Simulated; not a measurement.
# Rh4Lu2, BLYP: a self-consistent calculation at fixed positions

Program: an electronic-structure code (development build), plane waves with its own PAW datasets. The cell is a known structure type with other elements put in, then strained and with its atoms displaced. It was generated, and needn't be a real material.

## Input

Lengths are in Å, energies in eV and positions fractional. Keys for the starting density, mixing and convergence are left out.

```yaml
crystal:
  lattice:
    - [0.020273, 3.747184, 3.741001]
    - [3.789051, -0.021673, 3.782947]
    - [3.784252, 3.784331, -0.016874]
  atoms:
    - { symbol: Rh, position: [0.629147, 0.583181, 0.664901] }
    - { symbol: Rh, position: [0.110883, 0.634163, 0.610728] }
    - { symbol: Rh, position: [0.643509, 0.607929, 0.127314] }
    - { symbol: Rh, position: [0.619791, 0.0785, 0.643279] }
    - { symbol: Lu, position: [0.031689, 0.005054, 0.98782] }
    - { symbol: Lu, position: [0.272443, 0.266349, 0.238062] }
kpoints:
  mp_grid: { grid: [4, 4, 4], shift: [0.0, 0.5, 0.0] }
magnetization:
  spin_polarized: false
scf:
  occupations: { method: cold, width: 0.2296 }
  lower_state_search: "off"
hamiltonian:
  pseudopotentials: { kind: paw }
  xc: blyp
basis:
  ecutwfc: 420
```

## Result

- Free energy: -55184.5179 eV per cell, -9197.4196 eV per atom (its zero depends on the PAW datasets)
- Energy extrapolated to zero smearing: -55184.5295 eV per cell
- Valence electrons: 118
- k-points at the start of the run: 32
- Spin: not polarised

Electrons near each atom are the smooth valence density's integral over a sphere (radii in Å: Rh 1.40, Lu 1.40). The spheres may overlap, only waves up to 11 Å⁻¹ are summed, and the values aren't ionic charges.

| Atom | Electrons |
|---|---|
| Rh 1 | 16.42 |
| Rh 2 | 16.42 |
| Rh 3 | 16.40 |
| Rh 4 | 16.43 |
| Lu 5 | 22.95 |
| Lu 6 | 22.93 |

Long-wave Fourier components of the smooth valence density, as the integral over the cell of the density times exp(-iG·r), in electrons:

| h k l | d, Å | Re | Im |
|---|---|---|---|
| 0 1 0 | 4.385 | -1.12 | -2.01 |
| 0 0 1 | 4.377 | 5.62 | 2.47 |
| 1 1 1 | 4.351 | 7.81 | -4.97 |
| 1 0 0 | 4.320 | -0.11 | -3.25 |
| 0 1 1 | 3.776 | -2.83 | 1.16 |
| 1 0 1 | 3.776 | -5.17 | -0.87 |
| 1 1 0 | 3.770 | -1.50 | -0.08 |
| 0 1 -1 | 2.689 | 31.1 | -6.30 |
| 1 2 1 | 2.677 | 32.4 | -12.9 |
| 1 1 2 | 2.676 | 31.8 | 3.13 |
| 1 -1 0 | 2.665 | 31.3 | -7.09 |
| 1 0 -1 | 2.659 | 30.4 | -3.18 |
| 2 1 1 | 2.647 | 29.7 | -11.0 |
| 1 0 2 | 2.288 | 31.1 | 17.9 |

This state isn't known to be the ground state.
